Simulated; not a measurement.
# AuTb2Si4Al6, PBE: a self-consistent calculation at fixed positions

Program: an electronic-structure code (development build), plane waves with its own PAW datasets. The cell is a slab in vacuum. It was generated, and needn't be a real material.

## Input

Lengths are in Å, energies in eV and positions fractional. Keys for the starting density, mixing and convergence are left out.

```yaml
crystal:
  lattice:
    - [17.275618, 0.0, 0.0]
    - [-0.522862, 4.221682, 0.0]
    - [0.0, 0.0, 16.611752]
  atoms:
    - { symbol: Au, position: [0.991436, 0.31028, 0.138352] }
    - { symbol: Tb, position: [0.308287, 0.465467, 0.009648] }
    - { symbol: Tb, position: [0.693511, 0.66379, 0.039824] }
    - { symbol: Si, position: [0.393815, 0.512627, 0.167484] }
    - { symbol: Si, position: [0.586002, 0.089166, 0.106586] }
    - { symbol: Al, position: [0.047799, 0.830852, 0.06809] }
    - { symbol: Al, position: [0.937196, 0.789346, 0.209232] }
    - { symbol: Al, position: [0.437899, 0.024976, 0.098909] }
    - { symbol: Al, position: [0.545254, 0.575995, 0.178357] }
    - { symbol: Si, position: [0.19635, 0.887715, 0.080054] }
    - { symbol: Si, position: [0.78311, 0.710732, 0.196643] }
    - { symbol: Al, position: [0.143285, 0.383807, 0.14839] }
    - { symbol: Al, position: [0.834435, 0.231999, 0.129637] }
kpoints:
  mp_grid: { grid: [1, 4, 1], shift: [0.0, 0.5, 0.0] }
magnetization:
  spin_polarized: false
scf:
  occupations: { method: fermi_dirac }
  lower_state_search: "off"
hamiltonian:
  pseudopotentials: { kind: paw }
  xc: pbe
basis:
  ecutwfc: 420
```

## Result

- Free energy: -38789.3331 eV per cell, -2983.7949 eV per atom (its zero depends on the PAW datasets)
- Energy extrapolated to zero smearing: -38788.3331 eV per cell
- Valence electrons: 91
- k-points at the start of the run: 2
- Spin: not polarised

Electrons near each atom are the smooth valence density's integral over a sphere (radii in Å: Au 1.40, Tb 1.40, Si 1.40, Al 1.40). The spheres may overlap, only waves up to 11 Å⁻¹ are summed, and the values aren't ionic charges.

| Atom | Electrons |
|---|---|
| Au 1 | 18.00 |
| Tb 2 | 16.80 |
| Tb 3 | 16.81 |
| Si 4 | 3.13 |
| Si 5 | 3.26 |
| Al 6 | 1.96 |
| Al 7 | 1.91 |
| Al 8 | 2.01 |
| Al 9 | 1.92 |
| Si 10 | 3.20 |
| Si 11 | 3.08 |
| Al 12 | 1.92 |
| Al 13 | 1.93 |

Long-wave Fourier components of the smooth valence density, as its integral over the cell times exp(-iG·r), in electrons:

| h k l | d, Å | Re | Im |
|---|---|---|---|
| 1 0 0 | 17.145 | 4.49 | 0.99 |
| 0 0 1 | 16.612 | 68.6 | -44.0 |
| 1 0 1 | 11.930 | 4.03 | -12.8 |
| 1 0 -1 | 11.930 | -7.26 | 8.81 |
| 2 0 0 | 8.572 | -6.15 | 2.32 |
| 0 0 2 | 8.306 | 25.8 | -51.7 |
| 2 0 1 | 7.618 | -11.1 | -10.7 |
| 2 0 -1 | 7.618 | -13.6 | 10.2 |
| 1 0 2 | 7.475 | -7.86 | -17.6 |
| 1 0 -2 | 7.475 | -19.6 | 5.01 |
| 2 0 2 | 5.965 | -27.8 | -13.4 |
| 2 0 -2 | 5.965 | -22.5 | 6.99 |
| 3 0 0 | 5.715 | 38.0 | 0.79 |
| 0 0 3 | 5.537 | 0.87 | -30.1 |

This state isn't known to be the ground state.
